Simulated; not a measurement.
# Ca2Ti2O6, r2SCAN +U: a self-consistent calculation at fixed positions

Program: an electronic-structure code (development build), plane waves with its own PAW datasets. The cell matches entry 1567490 of the Crystallography Open Database, at 1.001 times its volume per atom.

## Input

Lengths are in Å, energies in eV and positions fractional. Keys for the starting density, mixing and convergence are left out.

```yaml
crystal:
  lattice:
    - [3.89745298, 0.0, 3.89745298]
    - [0.0, 3.89745298, 0.0]
    - [3.89745298, 0.0, -3.89745298]
  atoms:
    - { symbol: Ca, position: [0.0, 0.0, 0.0] }
    - { symbol: Ca, position: [0.5, 0.0, 0.5] }
    - { symbol: Ti, position: [0.0, 0.5, 0.5] }
    - { symbol: Ti, position: [0.5, 0.5, 0.0] }
    - { symbol: O, position: [0.25, 0.5, 0.75] }
    - { symbol: O, position: [0.75, 0.5, 0.25] }
    - { symbol: O, position: [0.0, 0.0, 0.5] }
    - { symbol: O, position: [0.5, 0.0, 0.0] }
    - { symbol: O, position: [0.25, 0.5, 0.25] }
    - { symbol: O, position: [0.75, 0.5, 0.75] }
kpoints:
  mp_grid: { grid: [3, 5, 3], shift: [0.5, 0.0, 0.5] }
magnetization:
  spin_polarized: false
scf:
  occupations: { method: cold, width: 0.0468 }
hamiltonian:
  pseudopotentials: { kind: paw }
  xc: r2scan
  hubbard:
    projectors: all-electron-ortho-atomic
    sites: [{ species: Ti, l: d, u_eff: 3.9 }]
basis:
  ecutwfc: 500
```

## Result

- Free energy: -12075.1358 eV per cell, -1207.5136 eV per atom (its zero depends on the PAW datasets)
- Energy extrapolated to zero smearing: -12075.1358 eV per cell
- Valence electrons: 80
- k-points at the start of the run: 9
- Spin: not polarised

Electrons near each atom are the smooth valence density's integral over a sphere (radii in Å: Ca 1.40, Ti 1.40, O 0.95). The spheres may overlap, only waves up to 11 Å⁻¹ are summed, and the values aren't ionic charges.

| Atom | Electrons |
|---|---|
| Ca 1 | 8.30 |
| Ca 2 | 8.30 |
| Ti 3 | 11.94 |
| Ti 4 | 11.94 |
| O 5 | 5.79 |
| O 6 | 5.79 |
| O 7 | 5.79 |
| O 8 | 5.79 |
| O 9 | 5.79 |
| O 10 | 5.79 |

Eigenvalues of the Hubbard occupation matrices (for one spin):

- Ti 3 3d: 0.16 0.16 0.16 0.29 0.29
- Ti 4 3d: 0.16 0.16 0.16 0.29 0.29

Long-wave Fourier components of the smooth valence density, as its integral over the cell times exp(-iG·r), in electrons:

| h k l | d, Å | Re | Im |
|---|---|---|---|
| 1 0 -1 | 3.897 | -13.7 | 0.00 |
| 0 1 0 | 3.897 | -13.7 | 0.00 |
| 1 0 1 | 3.897 | -13.7 | 0.00 |
| 0 0 2 | 2.756 | 14.9 | 0.00 |
| 1 1 1 | 2.756 | 14.9 | 0.00 |
| 1 1 -1 | 2.756 | 14.9 | 0.00 |
| 1 -1 1 | 2.756 | 14.9 | 0.00 |
| 1 -1 -1 | 2.756 | 14.9 | 0.00 |
| 2 0 0 | 2.756 | 14.9 | 0.00 |
| 0 1 2 | 2.250 | 18.9 | 0.00 |
| 0 1 -2 | 2.250 | 18.9 | 0.00 |
| 2 1 0 | 2.250 | 18.9 | 0.00 |
| 2 -1 0 | 2.250 | 18.9 | 0.00 |
| 2 0 -2 | 1.949 | 33.7 | 0.00 |

This state isn't known to be the ground state.
